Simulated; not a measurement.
# Au2La2Sb4, HSE06: a self-consistent calculation at fixed positions

Program: an electronic-structure code (development build), plane waves with its own PAW datasets. The cell is a known structure type with other elements put in, then strained and with its atoms displaced. It was generated, and needn't be a real material.

## Input

Lengths are in Å, energies in eV and positions fractional. Keys for the starting density, mixing and convergence are left out.

```yaml
crystal:
  lattice:
    - [4.499408, -0.041496, 0.015189]
    - [-0.041496, 4.372684, -0.042986]
    - [0.037587, -0.106374, 11.007739]
  atoms:
    - { symbol: Au, position: [0.745661, 0.239465, 0.9944] }
    - { symbol: Au, position: [0.262461, 0.747566, 0.998209] }
    - { symbol: La, position: [0.26995, 0.213077, 0.766883] }
    - { symbol: La, position: [0.753646, 0.78338, 0.233935] }
    - { symbol: Sb, position: [0.252781, 0.256182, 0.319438] }
    - { symbol: Sb, position: [0.760371, 0.771314, 0.672218] }
    - { symbol: Sb, position: [0.734493, 0.255213, 0.494239] }
    - { symbol: Sb, position: [0.26863, 0.746232, 0.509036] }
kpoints:
  mp_grid: { grid: [3, 3, 1], shift: [0, 0, 0] }
magnetization:
  spin_polarized: false
scf:
  occupations: { method: fermi_dirac }
hamiltonian:
  pseudopotentials: { kind: paw }
  xc: hse06
basis:
  ecutwfc: 420
```

## Result

The hybrid ran on the mesh above. Its free energy and density were then corrected to a 4×4×2 mesh, by adding the change that a PBE run showed between the two meshes.

- Free energy: -64769.8513 eV per cell, -8096.2314 eV per atom (its zero depends on the PAW datasets)
- Valence electrons: 120
- k-points at the start of the run: 5
- Spin: not polarised

Electrons near each atom are the smooth valence density's integral over a sphere (radii in Å: Au 1.40, La 1.40, Sb 1.40). The spheres may overlap, only waves up to 11 Å⁻¹ are summed, and the values aren't ionic charges.

| Atom | Electrons |
|---|---|
| Au 1 | 17.73 |
| Au 2 | 17.73 |
| La 3 | 8.14 |
| La 4 | 8.12 |
| Sb 5 | 13.25 |
| Sb 6 | 13.29 |
| Sb 7 | 13.18 |
| Sb 8 | 13.19 |

Long-wave Fourier components of the smooth valence density, as its integral over the cell times exp(-iG·r), in electrons:

| h k l | d, Å | Re | Im |
|---|---|---|---|
| 0 0 1 | 11.006 | -2.57 | 0.80 |
| 0 0 2 | 5.503 | 27.3 | 0.32 |
| 1 0 0 | 4.499 | -4.20 | 0.07 |
| 0 1 0 | 4.372 | 4.08 | -0.06 |
| 1 0 1 | 4.174 | -6.66 | -0.67 |
| 1 0 -1 | 4.155 | 7.65 | -0.38 |
| 0 1 -1 | 4.090 | 9.79 | -2.30 |
| 0 1 1 | 4.036 | -7.60 | 1.40 |
| 0 0 3 | 3.669 | 24.1 | 4.19 |
| 1 0 2 | 3.494 | 12.1 | 0.07 |
| 1 0 -2 | 3.472 | -18.5 | 1.65 |
| 0 1 -2 | 3.456 | -22.5 | 2.16 |
| 0 1 2 | 3.391 | 17.2 | -0.42 |
| 1 -1 0 | 3.165 | -16.1 | 1.85 |

This state isn't known to be the ground state.
